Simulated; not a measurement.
# Rh4LaZn, PBE: a self-consistent calculation at fixed positions

Program: an electronic-structure code (development build), plane waves with its own PAW datasets. The cell is a known structure type with other elements put in, then strained and with its atoms displaced. It was generated, and needn't be a real material.

## Input

Lengths are in Å, energies in eV and positions fractional. Keys for the starting density, mixing and convergence are left out.

```yaml
crystal:
  lattice:
    - [0.020242, 3.678382, 3.697005]
    - [3.693312, 0.016797, 3.70045]
    - [3.703331, 3.691846, 0.006778]
  atoms:
    - { symbol: Rh, position: [0.608541, 0.623994, 0.635774] }
    - { symbol: Rh, position: [0.124041, 0.628767, 0.616325] }
    - { symbol: Rh, position: [0.630677, 0.626018, 0.117047] }
    - { symbol: Rh, position: [0.628856, 0.109195, 0.626804] }
    - { symbol: La, position: [0.012811, 0.993948, 0.005754] }
    - { symbol: Zn, position: [0.256815, 0.244462, 0.251794] }
kpoints:
  mp_grid: { grid: [4, 4, 4], shift: [0.0, 0.0, 0.5] }
magnetization:
  spin_polarized: false
scf:
  occupations: { method: fermi_dirac }
  lower_state_search: "off"
hamiltonian:
  pseudopotentials: { kind: paw }
  xc: pbe
basis:
  ecutwfc: 420
```

## Result

- Free energy: -35182.3279 eV per cell, -5863.7213 eV per atom (its zero depends on the PAW datasets)
- Energy extrapolated to zero smearing: -35182.2189 eV per cell
- Valence electrons: 91
- k-points at the start of the run: 32
- Spin: not polarised

Electrons near each atom are the smooth valence density's integral over a sphere (radii in Å: Rh 1.40, La 1.40, Zn 1.40). The spheres may overlap, only waves up to 11 Å⁻¹ are summed, and the values aren't ionic charges.

| Atom | Electrons |
|---|---|
| Rh 1 | 16.44 |
| Rh 2 | 16.47 |
| Rh 3 | 16.47 |
| Rh 4 | 16.47 |
| La 5 | 8.41 |
| Zn 6 | 11.07 |

Long-wave Fourier components of the smooth valence density, as its integral over the cell times exp(-iG·r), in electrons:

| h k l | d, Å | Re | Im |
|---|---|---|---|
| 1 1 1 | 4.274 | -11.6 | -10.2 |
| 0 0 1 | 4.263 | -11.8 | 9.50 |
| 0 1 0 | 4.248 | -11.0 | 10.5 |
| 1 0 0 | 4.243 | -13.2 | 8.12 |
| 1 1 0 | 3.695 | -3.71 | -0.12 |
| 0 1 1 | 3.688 | -5.84 | -0.24 |
| 1 0 1 | 3.677 | -4.80 | -0.14 |
| 1 1 2 | 2.615 | 10.6 | 0.45 |
| 1 2 1 | 2.614 | 10.8 | -1.87 |
| 2 1 1 | 2.607 | 10.7 | -2.63 |
| 1 0 -1 | 2.607 | 10.5 | 2.36 |
| 0 1 -1 | 2.605 | 10.7 | 0.03 |
| 1 -1 0 | 2.593 | 10.6 | 0.56 |
| 2 2 1 | 2.231 | 14.7 | -16.3 |

This state isn't known to be the ground state.
